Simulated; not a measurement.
# B2Sr3Y, r2SCAN: a self-consistent calculation at fixed positions

Program: an electronic-structure code (development build), plane waves with its own PAW datasets. The cell is a known structure type with other elements put in, at an estimated volume. It was generated, and needn't be a real material.

## Input

Lengths are in Å, energies in eV and positions fractional. Keys for the starting density, mixing and convergence are left out.

```yaml
crystal:
  lattice:
    - [3.109274, 5.385417, 0.0]
    - [-3.109274, 5.385417, 0.0]
    - [0.0, 0.0, 3.746487]
  atoms:
    - { symbol: B, position: [0.3333, 0.3334, 0.0] }
    - { symbol: B, position: [0.6666, 0.6667, 0.0] }
    - { symbol: Sr, position: [0.5, 0.5, 0.5] }
    - { symbol: Sr, position: [0.5, 0.0, 0.5] }
    - { symbol: Sr, position: [0.0, 0.5, 0.5] }
    - { symbol: "Y", position: [0.0, 0.0, 0.0] }
kpoints:
  mp_grid: { grid: [4, 4, 5], shift: [0.0, 0.0, 0.0] }
magnetization:
  spin_polarized: false
scf:
  occupations: { method: fermi_dirac, width: 0.116 }
  lower_state_search: "off"
hamiltonian:
  pseudopotentials: { kind: paw }
  xc: r2scan
basis:
  ecutwfc: 500
```

## Result

- Free energy: -14831.1661 eV per cell, -2471.8610 eV per atom (its zero depends on the PAW datasets)
- Energy extrapolated to zero smearing: -14831.0485 eV per cell
- Valence electrons: 47
- k-points at the start of the run: 21
- Spin: not polarised

Electrons near each atom are the smooth valence density's integral over a sphere (radii in Å: B 1.15, Sr 1.40, Y 1.40). The spheres may overlap, only waves up to 11 Å⁻¹ are summed, and the values aren't ionic charges.

| Atom | Electrons |
|---|---|
| B 1 | 2.60 |
| B 2 | 2.60 |
| Sr 3 | 8.40 |
| Sr 4 | 8.40 |
| Sr 5 | 8.40 |
| Y 6 | 8.81 |

Long-wave Fourier components of the smooth valence density, as its integral over the cell times exp(-iG·r), in electrons:

| h k l | d, Å | Re | Im |
|---|---|---|---|
| 0 1 0 | 5.385 | -1.73 | 0.00 |
| 1 0 0 | 5.385 | -1.73 | 0.00 |
| 1 1 0 | 5.385 | -1.73 | 0.00 |
| 0 0 1 | 3.747 | -7.07 | 0.00 |
| 1 -1 0 | 3.109 | 3.64 | 0.00 |
| 1 2 0 | 3.109 | 3.64 | 0.00 |
| 2 1 0 | 3.109 | 3.64 | 0.00 |
| 0 1 1 | 3.075 | 8.58 | 0.00 |
| 0 1 -1 | 3.075 | 8.58 | 0.00 |
| 1 0 1 | 3.075 | 8.58 | 0.00 |
| 1 0 -1 | 3.075 | 8.58 | 0.00 |
| 1 1 1 | 3.075 | 8.58 | 0.00 |
| 1 1 -1 | 3.075 | 8.58 | 0.00 |
| 0 2 0 | 2.693 | 15.6 | 0.00 |

This state isn't known to be the ground state.
